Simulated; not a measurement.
# Li8I4Cl3, a composed functional: a self-consistent calculation at fixed positions

Program: an electronic-structure code (development build), plane waves with its own PAW datasets. The cell is a crystal's, with a point defect. It was generated, and needn't be a real material.

## Input

Lengths are in Å, energies in eV and positions fractional. Keys for the starting density, mixing and convergence are left out.

```yaml
crystal:
  lattice:
    - [6.809124, -0.066723, 0.067491]
    - [-0.077685, 8.102653, 0.059821]
    - [0.072415, 0.055118, 7.473825]
  atoms:
    - { symbol: Li, position: [0.371398, 0.353707, 0.046054] }
    - { symbol: Li, position: [0.187324, 0.102377, 0.606802] }
    - { symbol: Li, position: [0.114723, 0.645666, 0.538339] }
    - { symbol: Li, position: [0.317502, 0.897811, 0.10402] }
    - { symbol: Li, position: [0.881987, 0.14725, 0.95255] }
    - { symbol: Li, position: [0.686152, 0.397405, 0.39224] }
    - { symbol: Li, position: [0.6247, 0.851233, 0.45501] }
    - { symbol: Li, position: [0.813441, 0.597559, 0.893044] }
    - { symbol: I, position: [0.213744, 0.622732, 0.907088] }
    - { symbol: I, position: [0.279791, 0.368278, 0.407703] }
    - { symbol: I, position: [0.718628, 0.875119, 0.100914] }
    - { symbol: I, position: [0.788223, 0.127883, 0.595949] }
    - { symbol: Cl, position: [0.219287, 0.131614, 0.928944] }
    - { symbol: Cl, position: [0.28864, 0.879772, 0.435285] }
    - { symbol: Cl, position: [0.720815, 0.37356, 0.068224] }
kpoints:
  mp_grid: { grid: [3, 3, 3], shift: [0.0, 0.5, 0.5] }
magnetization:
  spin_polarized: false
scf:
  occupations: { method: methfessel_paxton, width: 0.2908 }
  lower_state_search: "off"
hamiltonian:
  pseudopotentials: { kind: paw }
  xc: { exchange: { rpw86: 0.53, b88: 0.47 }, correlation: vwn5 }
total_charge: 1
basis:
  ecutwfc: 420
```

## Result

- Free energy: -35465.5303 eV per cell, -2364.3687 eV per atom (its zero depends on the PAW datasets)
- Energy extrapolated to zero smearing: -35465.5303 eV per cell
- Valence electrons: 112
- k-points at the start of the run: 14
- Spin: not polarised

Electrons near each atom are the smooth valence density's integral over a sphere (radii in Å: Li 1.40, I 1.40, Cl 1.28). The spheres may overlap, only waves up to 11 Å⁻¹ are summed, and the values aren't ionic charges.

| Atom | Electrons |
|---|---|
| Li 1 | 2.83 |
| Li 2 | 2.75 |
| Li 3 | 2.57 |
| Li 4 | 2.63 |
| Li 5 | 2.83 |
| Li 6 | 2.50 |
| Li 7 | 2.62 |
| Li 8 | 2.59 |
| I 9 | 15.17 |
| I 10 | 15.18 |
| I 11 | 15.18 |
| I 12 | 15.18 |
| Cl 13 | 6.29 |
| Cl 14 | 6.29 |
| Cl 15 | 6.29 |

Long-wave Fourier components of the smooth valence density, as its integral over the cell times exp(-iG·r), in electrons:

| h k l | d, Å | Re | Im |
|---|---|---|---|
| 0 1 0 | 8.101 | 4.78 | -6.03 |
| 0 0 1 | 7.472 | 5.64 | -2.89 |
| 1 0 0 | 6.807 | -0.09 | -6.42 |
| 0 1 1 | 5.534 | -2.22 | 21.2 |
| 0 1 -1 | 5.452 | -7.15 | 18.7 |
| 1 -1 0 | 5.263 | -2.87 | 25.5 |
| 1 1 0 | 5.162 | 3.42 | 22.7 |
| 1 0 1 | 5.082 | 4.20 | 17.2 |
| 1 0 -1 | 4.983 | -1.83 | -6.94 |
| 1 -1 1 | 4.314 | -1.74 | -17.9 |
| 1 1 1 | 4.297 | -6.70 | 13.6 |
| 1 -1 -1 | 4.291 | 1.49 | 10.0 |
| 1 1 -1 | 4.199 | -4.81 | -16.6 |
| 0 2 0 | 4.050 | -1.15 | 5.11 |

This state isn't known to be the ground state.
